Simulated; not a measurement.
# F12Co2Sn2, a composed functional: a self-consistent calculation at fixed positions

Program: an electronic-structure code (development build), plane waves with its own PAW datasets. The cell is a slab in vacuum. It was generated, and needn't be a real material.

## Input

Lengths are in Å, energies in eV and positions fractional. Keys for the starting density, mixing and convergence are left out.

```yaml
crystal:
  lattice:
    - [5.300961, 0.0, 0.0]
    - [-0.143548, -5.621067, 0.0]
    - [0.0, 0.0, 16.468084]
  atoms:
    - { symbol: F, position: [0.795959, 0.232856, 0.010675] }
    - { symbol: F, position: [0.351955, 0.817988, 0.237736] }
    - { symbol: F, position: [0.231513, 0.061365, 0.102942] }
    - { symbol: F, position: [0.733351, 0.66299, 0.339715] }
    - { symbol: F, position: [0.714013, 0.990286, 0.157552] }
    - { symbol: F, position: [0.255708, 0.595542, 0.393096] }
    - { symbol: F, position: [0.044302, 0.615538, 0.09248] }
    - { symbol: F, position: [0.545281, 0.183039, 0.332191] }
    - { symbol: F, position: [0.11597, 0.383758, 0.225059] }
    - { symbol: F, position: [0.654064, 0.96242, 0.45511] }
    - { symbol: F, position: [0.617345, 0.445452, 0.176666] }
    - { symbol: F, position: [0.168387, 0.078433, 0.406419] }
    - { symbol: Co, position: [0.408133, 0.417456, 0.046101] }
    - { symbol: Co, position: [0.953377, 0.008917, 0.280242] }
    - { symbol: Sn, position: [0.914128, 0.93568, 0.042245] }
    - { symbol: Sn, position: [0.445962, 0.515437, 0.28451] }
kpoints:
  mp_grid: { grid: [4, 3, 1], shift: [0.0, 0.0, 0.0] }
magnetization:
  spin_polarized: false
scf:
  occupations: { method: fermi_dirac, width: 0.0118 }
  lower_state_search: "off"
hamiltonian:
  pseudopotentials: { kind: paw }
  xc: { exchange: r2scan, correlation: pbe }
basis:
  ecutwfc: 500
```

## Result

- Free energy: -32038.4971 eV per cell, -2002.4061 eV per atom (its zero depends on the PAW datasets)
- Energy extrapolated to zero smearing: -32038.4817 eV per cell
- Valence electrons: 146
- k-points at the start of the run: 7
- Spin: not polarised

Electrons near each atom are the smooth valence density's integral over a sphere (radii in Å: F 0.96, Co 1.39, Sn 1.40). The spheres may overlap, only waves up to 11 Å⁻¹ are summed, and the values aren't ionic charges.

| Atom | Electrons |
|---|---|
| F 1 | 6.78 |
| F 2 | 6.74 |
| F 3 | 6.69 |
| F 4 | 6.71 |
| F 5 | 6.66 |
| F 6 | 6.61 |
| F 7 | 6.67 |
| F 8 | 6.63 |
| F 9 | 6.67 |
| F 10 | 6.36 |
| F 11 | 6.70 |
| F 12 | 6.42 |
| Co 13 | 15.48 |
| Co 14 | 15.27 |
| Sn 15 | 12.36 |
| Sn 16 | 12.48 |

Long-wave Fourier components of the smooth valence density, as the integral over the cell of the density times exp(-iG·r), in electrons:

| h k l | d, Å | Re | Im |
|---|---|---|---|
| 0 0 1 | 16.468 | 24.5 | -94.5 |
| 0 0 2 | 8.234 | -7.08 | -4.23 |
| 0 1 0 | 5.621 | 7.07 | -5.78 |
| 0 0 3 | 5.489 | 30.4 | -17.7 |
| 0 1 1 | 5.320 | -7.03 | -13.1 |
| 0 1 -1 | 5.320 | -7.58 | -7.98 |
| 1 0 0 | 5.299 | -3.21 | -1.10 |
| 1 0 1 | 5.045 | 2.82 | 5.36 |
| 1 0 -1 | 5.045 | 10.1 | -1.25 |
| 0 1 2 | 4.643 | -0.93 | -2.68 |
| 0 1 -2 | 4.643 | 8.11 | -10.9 |
| 1 0 2 | 4.456 | 2.10 | -2.01 |
| 1 0 -2 | 4.456 | 2.80 | 6.56 |
| 0 0 4 | 4.117 | 14.2 | -29.4 |

This state isn't known to be the ground state. Spin polarisation was switched off, and a magnetic state may lie much lower.
